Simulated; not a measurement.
# Cu6Se4K2, r2SCAN: a self-consistent calculation at fixed positions

Program: an electronic-structure code (development build), plane waves with its own PAW datasets. The cell is a known structure type with other elements put in, at an estimated volume. It was generated, and needn't be a real material.

## Input

Lengths are in Å, energies in eV and positions fractional. Keys for the starting density, mixing and convergence are left out.

```yaml
crystal:
  lattice:
    - [0.0, 4.059535, 0.0]
    - [7.599025, -2.029767, 0.0]
    - [3.356431, 0.0, -7.719278]
  atoms:
    - { symbol: Cu, position: [0.0606, 0.1212, 0.5979] }
    - { symbol: Cu, position: [0.9394, 0.8788, 0.4021] }
    - { symbol: Se, position: [0.1953, 0.3906, 0.3153] }
    - { symbol: Se, position: [0.8047, 0.6094, 0.6847] }
    - { symbol: Cu, position: [0.6884, 0.3768, 0.5735] }
    - { symbol: Cu, position: [0.3116, 0.6232, 0.4265] }
    - { symbol: K, position: [0.1346, 0.2692, 0.9567] }
    - { symbol: K, position: [0.8654, 0.7308, 0.0433] }
    - { symbol: Cu, position: [0.5964, 0.1928, 0.3564] }
    - { symbol: Cu, position: [0.4036, 0.8072, 0.6436] }
    - { symbol: Se, position: [0.5204, 0.0408, 0.7605] }
    - { symbol: Se, position: [0.4796, 0.9592, 0.2395] }
kpoints:
  mp_grid: { grid: [5, 3, 3], shift: [0.0, 0.0, 0.0] }
magnetization:
  spin_polarized: false
scf:
  occupations: { method: fermi_dirac }
  lower_state_search: "off"
hamiltonian:
  pseudopotentials: { kind: paw }
  xc: r2scan
basis:
  ecutwfc: 500
```

## Result

- Free energy: -64790.8475 eV per cell, -5399.2373 eV per atom (its zero depends on the PAW datasets)
- Energy extrapolated to zero smearing: -64790.8445 eV per cell
- Valence electrons: 196
- k-points at the start of the run: 23
- Spin: not polarised

Electrons near each atom are the smooth valence density's integral over a sphere (radii in Å: Cu 1.40, Se 1.40, K 1.40). The spheres may overlap, only waves up to 11 Å⁻¹ are summed, and the values aren't ionic charges.

| Atom | Electrons |
|---|---|
| Cu 1 | 18.64 |
| Cu 2 | 18.64 |
| Se 3 | 15.21 |
| Se 4 | 15.21 |
| Cu 5 | 18.58 |
| Cu 6 | 18.58 |
| K 7 | 7.85 |
| K 8 | 7.85 |
| Cu 9 | 18.57 |
| Cu 10 | 18.57 |
| Se 11 | 15.26 |
| Se 12 | 15.26 |

Long-wave Fourier components of the smooth valence density, as its integral over the cell times exp(-iG·r), in electrons:

| h k l | d, Å | Re | Im |
|---|---|---|---|
| 0 0 1 | 7.719 | -79.2 | 0.00 |
| 0 1 0 | 6.969 | 16.9 | 0.00 |
| 0 1 1 | 6.660 | -3.29 | 0.00 |
| 0 1 -1 | 4.377 | 8.77 | 0.00 |
| 0 1 2 | 4.150 | -11.7 | 0.00 |
| 1 0 0 | 3.898 | -17.1 | 0.00 |
| 1 -1 0 | 3.898 | -17.1 | 0.00 |
| 0 0 2 | 3.860 | -9.17 | 0.00 |
| 0 2 1 | 3.793 | 22.7 | 0.00 |
| 1 0 1 | 3.647 | -8.61 | 0.00 |
| 1 -1 -1 | 3.647 | -8.61 | 0.00 |
| 0 2 0 | 3.484 | -6.65 | 0.00 |
| 1 0 -1 | 3.333 | 18.3 | 0.00 |
| 1 -1 1 | 3.333 | 18.3 | 0.00 |

This state isn't known to be the ground state.
